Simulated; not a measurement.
# Fe2S4, a composed functional: a self-consistent calculation at fixed positions

Program: an electronic-structure code (development build), plane waves with its own PAW datasets. The cell matches entry 1011013 of the Crystallography Open Database, at 0.971 times its volume per atom.

## Input

Lengths are in Å, energies in eV and positions fractional. Keys for the starting density, mixing and convergence are left out.

```yaml
crystal:
  lattice:
    - [4.391985, 0.0, 0.0]
    - [0.0, 5.360281, 0.0]
    - [0.0, 0.0, 3.347453]
  atoms:
    - { symbol: Fe, position: [0.0, 0.0, 0.0], spin: 4.0 }
    - { symbol: Fe, position: [0.5, 0.5, 0.5], spin: 4.0 }
    - { symbol: S, position: [0.2, 0.378, 0.0], spin: 0.0 }
    - { symbol: S, position: [0.8, 0.622, 0.0], spin: 0.0 }
    - { symbol: S, position: [0.7, 0.122, 0.5], spin: 0.0 }
    - { symbol: S, position: [0.3, 0.878, 0.5], spin: 0.0 }
kpoints:
  mp_grid: { grid: [3, 2, 3], shift: [0, 0, 0] }
magnetization:
  spin_polarized: true
scf:
  occupations: { method: fermi_dirac }
hamiltonian:
  pseudopotentials: { kind: paw }
  xc: { preset: r2scan0, exx: 0.299 }
basis:
  ecutwfc: 500
```

## Result

The hybrid ran on the mesh above. Its free energy and density were then corrected to a 4×4×5 mesh, by adding the change that an r2SCAN run showed between the two meshes.

- Free energy: -12590.6528 eV per cell, -2098.4421 eV per atom (its zero depends on the PAW datasets)
- Valence electrons: 56
- k-points at the start of the run: 8
- Spin: collinear, with every site's spin moment under 0.01 μB

Electrons near each atom are the smooth valence density's integral over a sphere (radii in Å: Fe 1.40, S 1.32). The spheres may overlap, only waves up to 11 Å⁻¹ are summed, and the values aren't ionic charges.

| Atom | Electrons |
|---|---|
| Fe 1 | 16.72 |
| Fe 2 | 16.72 |
| S 3 | 5.70 |
| S 4 | 5.70 |
| S 5 | 5.70 |
| S 6 | 5.70 |

Long-wave Fourier components of the smooth valence density, as its integral over the cell times exp(-iG·r), in electrons:

| h k l | d, Å | Re | Im |
|---|---|---|---|
| 1 1 0 | 3.397 | 21.9 | 0.00 |
| 1 -1 0 | 3.397 | 21.9 | 0.00 |
| 0 1 1 | 2.839 | 15.7 | 0.00 |
| 0 1 -1 | 2.839 | 15.7 | 0.00 |
| 0 2 0 | 2.680 | 21.8 | 0.00 |
| 1 0 1 | 2.662 | 23.9 | 0.00 |
| 1 0 -1 | 2.662 | 23.9 | 0.00 |
| 1 1 1 | 2.384 | -4.01 | 0.00 |
| 1 1 -1 | 2.384 | -4.01 | 0.00 |
| 1 -1 1 | 2.384 | 4.01 | 0.00 |
| 1 -1 -1 | 2.384 | 4.01 | 0.00 |
| 1 2 0 | 2.288 | 5.31 | 0.00 |
| 1 -2 0 | 2.288 | -5.31 | 0.00 |
| 2 0 0 | 2.196 | 14.2 | 0.00 |

This state isn't known to be the ground state. A hybrid can settle in a wrong state on a partly filled d or f shell, so these values are doubtful.
